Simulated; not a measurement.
# Yb4Ge4Ir4, PBE: a self-consistent calculation at fixed positions

Program: an electronic-structure code (development build), plane waves with its own PAW datasets. The cell matches entry 1535250 of the Crystallography Open Database, at 1.038 times its volume per atom.

## Input

Lengths are in Å, energies in eV and positions fractional. Keys for the starting density, mixing and convergence are left out.

```yaml
crystal:
  lattice:
    - [6.795697, 0.0, 0.0]
    - [0.0, 4.268766, 0.0]
    - [0.0, 0.0, 7.667272]
  atoms:
    - { symbol: Yb, position: [0.99007, 0.25, 0.68997] }
    - { symbol: Yb, position: [0.50993, 0.75, 0.18997] }
    - { symbol: Yb, position: [0.49007, 0.25, 0.81003] }
    - { symbol: Yb, position: [0.00993, 0.75, 0.31003] }
    - { symbol: Ge, position: [0.2106, 0.25, 0.1148] }
    - { symbol: Ge, position: [0.2894, 0.75, 0.6148] }
    - { symbol: Ge, position: [0.7106, 0.25, 0.3852] }
    - { symbol: Ge, position: [0.7894, 0.75, 0.8852] }
    - { symbol: Ir, position: [0.33885, 0.25, 0.43805] }
    - { symbol: Ir, position: [0.16115, 0.75, 0.93805] }
    - { symbol: Ir, position: [0.83885, 0.25, 0.06195] }
    - { symbol: Ir, position: [0.66115, 0.75, 0.56195] }
kpoints:
  mp_grid: { grid: [3, 4, 3], shift: [0.0, 0.0, 0.5] }
magnetization:
  spin_polarized: false
scf:
  occupations: { method: fermi_dirac }
  lower_state_search: "off"
hamiltonian:
  pseudopotentials: { kind: paw }
  xc: pbe
basis:
  ecutwfc: 420
```

## Result

- Free energy: -120110.4160 eV per cell, -10009.2013 eV per atom (its zero depends on the PAW datasets)
- Energy extrapolated to zero smearing: -120110.1271 eV per cell
- Valence electrons: 220
- k-points at the start of the run: 12
- Spin: not polarised

Electrons near each atom are the smooth valence density's integral over a sphere (radii in Å: Yb 1.40, Ge 1.40, Ir 1.40). The spheres may overlap, only waves up to 11 Å⁻¹ are summed, and the values aren't ionic charges.

| Atom | Electrons |
|---|---|
| Yb 1 | 22.13 |
| Yb 2 | 22.13 |
| Yb 3 | 22.13 |
| Yb 4 | 22.13 |
| Ge 5 | 13.28 |
| Ge 6 | 13.28 |
| Ge 7 | 13.28 |
| Ge 8 | 13.28 |
| Ir 9 | 16.06 |
| Ir 10 | 16.06 |
| Ir 11 | 16.06 |
| Ir 12 | 16.06 |

Long-wave Fourier components of the smooth valence density, as its integral over the cell times exp(-iG·r), in electrons:

| h k l | d, Å | Re | Im |
|---|---|---|---|
| 1 0 1 | 5.086 | 6.07 | 0.00 |
| 1 0 -1 | 5.086 | 6.07 | 0.00 |
| 0 0 2 | 3.834 | -14.1 | 0.00 |
| 0 1 1 | 3.730 | 21.7 | 0.00 |
| 0 1 -1 | 3.730 | -21.7 | 0.00 |
| 2 0 0 | 3.398 | 13.7 | 0.00 |
| 1 0 2 | 3.339 | -10.2 | 0.00 |
| 1 0 -2 | 3.339 | 10.2 | 0.00 |
| 1 1 1 | 3.270 | 2.89 | 0.00 |
| 1 1 -1 | 3.270 | 2.89 | 0.00 |
| 1 -1 1 | 3.270 | -2.89 | 0.00 |
| 1 -1 -1 | 3.270 | -2.89 | 0.00 |
| 2 0 1 | 3.107 | -6.12 | 0.00 |
| 2 0 -1 | 3.107 | 6.12 | 0.00 |

This state isn't known to be the ground state.
